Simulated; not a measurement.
# Am2Cl2O2, r2SCAN: a self-consistent calculation at fixed positions

Program: an electronic-structure code (development build), plane waves with its own PAW datasets. The cell is a known structure type with other elements put in, at an estimated volume. It was generated, and needn't be a real material.

## Input

Lengths are in Å, energies in eV and positions fractional. Keys for the starting density, mixing and convergence are left out.

```yaml
crystal:
  lattice:
    - [3.920816, 0.0, 0.0]
    - [0.0, 3.920816, 0.0]
    - [0.0, 0.0, 7.526548]
  atoms:
    - { symbol: Am, position: [0.0, 0.5, 0.1789] }
    - { symbol: Am, position: [0.5, 0.0, 0.8211] }
    - { symbol: Cl, position: [0.0, 0.5, 0.6183] }
    - { symbol: Cl, position: [0.5, 0.0, 0.3817] }
    - { symbol: O, position: [0.0, 0.0, 0.0] }
    - { symbol: O, position: [0.5, 0.5, 0.0] }
kpoints:
  mp_grid: { grid: [5, 5, 3], shift: [0.5, 0.5, 0.0] }
magnetization:
  spin_polarized: false
scf:
  occupations: { method: fermi_dirac }
  lower_state_search: standard
hamiltonian:
  pseudopotentials: { kind: paw }
  xc: r2scan
basis:
  ecutwfc: 500
```

## Result

- Free energy: -34549.5928 eV per cell, -5758.2655 eV per atom (its zero depends on the PAW datasets)
- Energy extrapolated to zero smearing: -34549.5448 eV per cell
- Valence electrons: 60
- k-points at the start of the run: 38 (the crystal's symmetry wasn't imposed)
- Spin: not polarised

Electrons near each atom are the smooth valence density's integral over a sphere (radii in Å: Am 1.40, Cl 1.28, O 0.95). The spheres may overlap, only waves up to 11 Å⁻¹ are summed, and the values aren't ionic charges.

| Atom | Electrons |
|---|---|
| Am 1 | 14.25 |
| Am 2 | 14.25 |
| Cl 3 | 6.23 |
| Cl 4 | 6.23 |
| O 5 | 5.71 |
| O 6 | 5.71 |

Long-wave Fourier components of the smooth valence density, as the integral over the cell of the density times exp(-iG·r), in electrons:

| h k l | d, Å | Re | Im |
|---|---|---|---|
| 0 0 1 | 7.527 | 15.2 | 0.00 |
| 0 0 2 | 3.763 | -2.23 | 0.00 |
| 0 1 1 | 3.477 | 0.00 | 12.2 |
| 0 1 -1 | 3.477 | 0.00 | -12.2 |
| 1 0 1 | 3.477 | 0.00 | -12.2 |
| 1 0 -1 | 3.477 | 0.00 | 12.2 |
| 1 1 0 | 2.772 | -13.4 | 0.00 |
| 1 -1 0 | 2.772 | -13.4 | 0.00 |
| 0 1 2 | 2.715 | 0.00 | 17.9 |
| 0 1 -2 | 2.715 | 0.00 | -17.9 |
| 1 0 2 | 2.715 | 0.00 | -17.9 |
| 1 0 -2 | 2.715 | 0.00 | 17.9 |
| 1 1 1 | 2.602 | 6.06 | -0.01 |
| 1 1 -1 | 2.602 | 6.05 | 0.00 |

This state isn't known to be the ground state.
